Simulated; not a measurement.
# Sb2CdSe4, a composed functional: a self-consistent calculation at fixed positions

Program: an electronic-structure code (development build), plane waves with its own PAW datasets. The cell is a known structure type with other elements put in, at an estimated volume. It was generated, and needn't be a real material.

## Input

Lengths are in Å, energies in eV and positions fractional. Keys for the starting density, mixing and convergence are left out.

```yaml
crystal:
  lattice:
    - [0.0, 5.974402, 0.0]
    - [5.974402, 0.0, 0.0]
    - [2.987201, 2.987201, -5.39689]
  atoms:
    - { symbol: Sb, position: [0.5, 0.5, 0.0] }
    - { symbol: Sb, position: [0.75, 0.25, 0.5] }
    - { symbol: Cd, position: [0.0, 0.0, 0.0] }
    - { symbol: Se, position: [0.4, 0.41, 0.72] }
    - { symbol: Se, position: [0.59, 0.12, 0.28] }
    - { symbol: Se, position: [0.88, 0.87, 0.72] }
    - { symbol: Se, position: [0.13, 0.6, 0.28] }
kpoints:
  mp_grid: { grid: [4, 4, 4], shift: [0.0, 0.0, 0.5] }
magnetization:
  spin_polarized: false
scf:
  occupations: { method: cold, width: 0.044 }
  lower_state_search: "off"
hamiltonian:
  pseudopotentials: { kind: paw }
  xc: { exchange: r2scan, correlation: pbe }
basis:
  ecutwfc: 500
```

## Result

- Free energy: -43173.6076 eV per cell, -6167.6582 eV per atom (its zero depends on the PAW datasets)
- Energy extrapolated to zero smearing: -43173.6071 eV per cell
- Valence electrons: 114
- k-points at the start of the run: 12
- Spin: not polarised

Electrons near each atom are the smooth valence density's integral over a sphere (radii in Å: Sb 1.40, Cd 1.40, Se 1.40). The spheres may overlap, only waves up to 11 Å⁻¹ are summed, and the values aren't ionic charges.

| Atom | Electrons |
|---|---|
| Sb 1 | 13.26 |
| Sb 2 | 13.31 |
| Cd 3 | 18.65 |
| Se 4 | 15.24 |
| Se 5 | 15.24 |
| Se 6 | 15.24 |
| Se 7 | 15.24 |

Long-wave Fourier components of the smooth valence density, as its integral over the cell times exp(-iG·r), in electrons:

| h k l | d, Å | Re | Im |
|---|---|---|---|
| 0 0 1 | 5.397 | 6.76 | 0.00 |
| 0 1 0 | 5.227 | 1.72 | -10.7 |
| 0 1 1 | 5.227 | 1.72 | 10.7 |
| 1 0 0 | 5.227 | 1.72 | 10.7 |
| 1 0 1 | 5.227 | 1.72 | -10.7 |
| 1 1 1 | 4.224 | 16.3 | 0.00 |
| 1 -1 0 | 4.224 | 16.3 | 0.00 |
| 1 1 0 | 3.327 | 33.3 | 45.3 |
| 1 1 2 | 3.327 | 33.3 | -45.3 |
| 1 -1 1 | 3.327 | 33.3 | 45.3 |
| 1 -1 -1 | 3.327 | 33.3 | -45.3 |
| 0 1 2 | 3.082 | 8.33 | -9.61 |
| 0 1 -1 | 3.082 | 8.33 | 9.61 |
| 1 0 2 | 3.082 | 8.33 | 9.61 |

This state isn't known to be the ground state.
